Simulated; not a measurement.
# FeSnTi, PBE: a self-consistent calculation at fixed positions

Program: an electronic-structure code (development build), plane waves with its own PAW datasets. The cell is strained, with displaced atoms. It was generated, and needn't be a real material.

## Input

Lengths are in Å, energies in eV and positions fractional. Keys for the starting density, mixing and convergence are left out.

```yaml
crystal:
  lattice:
    - [-0.058105, 3.059186, 3.045644]
    - [2.980289, -0.032277, 3.019817]
    - [3.040319, 3.093389, -0.092307]
  atoms:
    - { symbol: Fe, position: [0.983352, 0.025347, 0.020719] }
    - { symbol: Sn, position: [0.447722, 0.509966, 0.565728] }
    - { symbol: Ti, position: [0.304595, 0.221422, 0.213377] }
kpoints:
  mp_grid: { grid: [5, 5, 5], shift: [0.5, 0.0, 0.0] }
magnetization:
  spin_polarized: false
scf:
  occupations: { method: fermi_dirac }
  lower_state_search: "off"
hamiltonian:
  pseudopotentials: { kind: paw }
  xc: pbe
basis:
  ecutwfc: 420
```

## Result

- Free energy: -13002.1788 eV per cell, -4334.0596 eV per atom (its zero depends on the PAW datasets)
- Energy extrapolated to zero smearing: -13002.1194 eV per cell
- Valence electrons: 42
- k-points at the start of the run: 63
- Spin: not polarised

Electrons near each atom are the smooth valence density's integral over a sphere (radii in Å: Fe 1.40, Sn 1.40, Ti 1.40). The spheres may overlap, only waves up to 11 Å⁻¹ are summed, and the values aren't ionic charges.

| Atom | Electrons |
|---|---|
| Fe 1 | 15.54 |
| Sn 2 | 12.52 |
| Ti 3 | 11.24 |

Long-wave Fourier components of the smooth valence density, as its integral over the cell times exp(-iG·r), in electrons:

| h k l | d, Å | Re | Im |
|---|---|---|---|
| 0 0 1 | 3.616 | 5.80 | -5.93 |
| 1 0 0 | 3.564 | 0.79 | -9.45 |
| 0 1 0 | 3.523 | 4.52 | -9.44 |
| 1 1 1 | 3.474 | 2.53 | 7.13 |
| 1 0 1 | 3.092 | 12.5 | -0.17 |
| 1 1 0 | 3.077 | 12.3 | 2.78 |
| 0 1 1 | 3.038 | 11.6 | -10.1 |
| 0 1 -1 | 2.205 | 20.1 | 1.46 |
| 1 0 -1 | 2.205 | 17.9 | 3.17 |
| 1 1 2 | 2.167 | 18.6 | -4.30 |
| 1 -1 0 | 2.167 | 18.7 | 1.89 |
| 2 1 1 | 2.158 | 19.7 | -1.12 |
| 1 2 1 | 2.121 | 18.9 | -2.89 |
| 1 1 -1 | 1.885 | 2.50 | -6.47 |

This state isn't known to be the ground state.
